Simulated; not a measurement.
# Ni4P4Pr2, r2SCAN: a self-consistent calculation at fixed positions

Program: an electronic-structure code (development build), plane waves with its own PAW datasets. The cell is disordered. It was generated, and needn't be a real material.

## Input

Lengths are in Å, energies in eV and positions fractional. Keys for the starting density, mixing and convergence are left out.

```yaml
crystal:
  lattice:
    - [5.339952, 0.271007, 0.166239]
    - [-0.45919, 5.067264, 0.132439]
    - [0.196403, 0.009781, 6.139832]
  atoms:
    - { symbol: Ni, position: [0.229325, 0.903071, 0.13017] }
    - { symbol: Ni, position: [0.762318, 0.396655, 0.418958] }
    - { symbol: Ni, position: [0.820914, 0.703716, 0.102622] }
    - { symbol: Ni, position: [0.418215, 0.485993, 0.088143] }
    - { symbol: P, position: [0.61928, 0.081982, 0.190514] }
    - { symbol: P, position: [0.91901, 0.967399, 0.397799] }
    - { symbol: P, position: [0.473748, 0.134554, 0.867331] }
    - { symbol: P, position: [0.18191, 0.311216, 0.38384] }
    - { symbol: Pr, position: [0.391283, 0.76439, 0.554386] }
    - { symbol: Pr, position: [0.979788, 0.190042, 0.801822] }
kpoints:
  mp_grid: { grid: [4, 4, 3], shift: [0.5, 0.5, 0.5] }
magnetization:
  spin_polarized: false
scf:
  occupations: { method: gaussian, width: 0.1672 }
  lower_state_search: standard
hamiltonian:
  pseudopotentials: { kind: paw }
  xc: r2scan
basis:
  ecutwfc: 500
```

## Result

- Free energy: -40315.4899 eV per cell, -4031.5490 eV per atom (its zero depends on the PAW datasets)
- Energy extrapolated to zero smearing: -40315.3288 eV per cell
- Valence electrons: 118
- k-points at the start of the run: 24
- Spin: not polarised

Electrons near each atom are the smooth valence density's integral over a sphere (radii in Å: Ni 1.38, P 1.39, Pr 1.40). The spheres may overlap, only waves up to 11 Å⁻¹ are summed, and the values aren't ionic charges.

| Atom | Electrons |
|---|---|
| Ni 1 | 18.07 |
| Ni 2 | 17.85 |
| Ni 3 | 17.72 |
| Ni 4 | 17.83 |
| P 5 | 5.22 |
| P 6 | 5.13 |
| P 7 | 5.03 |
| P 8 | 4.89 |
| Pr 9 | 10.48 |
| Pr 10 | 10.56 |

Long-wave Fourier components of the smooth valence density, as its integral over the cell times exp(-iG·r), in electrons:

| h k l | d, Å | Re | Im |
|---|---|---|---|
| 0 0 1 | 6.128 | 16.0 | -31.6 |
| 1 0 0 | 5.334 | -3.31 | 2.29 |
| 0 1 0 | 5.084 | -8.60 | 7.30 |
| 1 0 1 | 4.158 | -0.37 | -8.84 |
| 0 1 1 | 3.966 | 16.9 | 23.3 |
| 1 0 -1 | 3.902 | -5.58 | -16.7 |
| 0 1 -1 | 3.862 | -9.38 | 6.07 |
| 1 -1 0 | 3.757 | 4.92 | -15.0 |
| 1 1 0 | 3.608 | 19.5 | -19.2 |
| 1 -1 1 | 3.239 | 2.64 | -11.6 |
| 1 1 1 | 3.198 | -4.19 | 10.7 |
| 1 -1 -1 | 3.168 | 44.0 | -2.03 |
| 0 0 2 | 3.064 | 15.5 | -23.5 |
| 1 1 -1 | 3.027 | -4.23 | 19.6 |

This state isn't known to be the ground state.
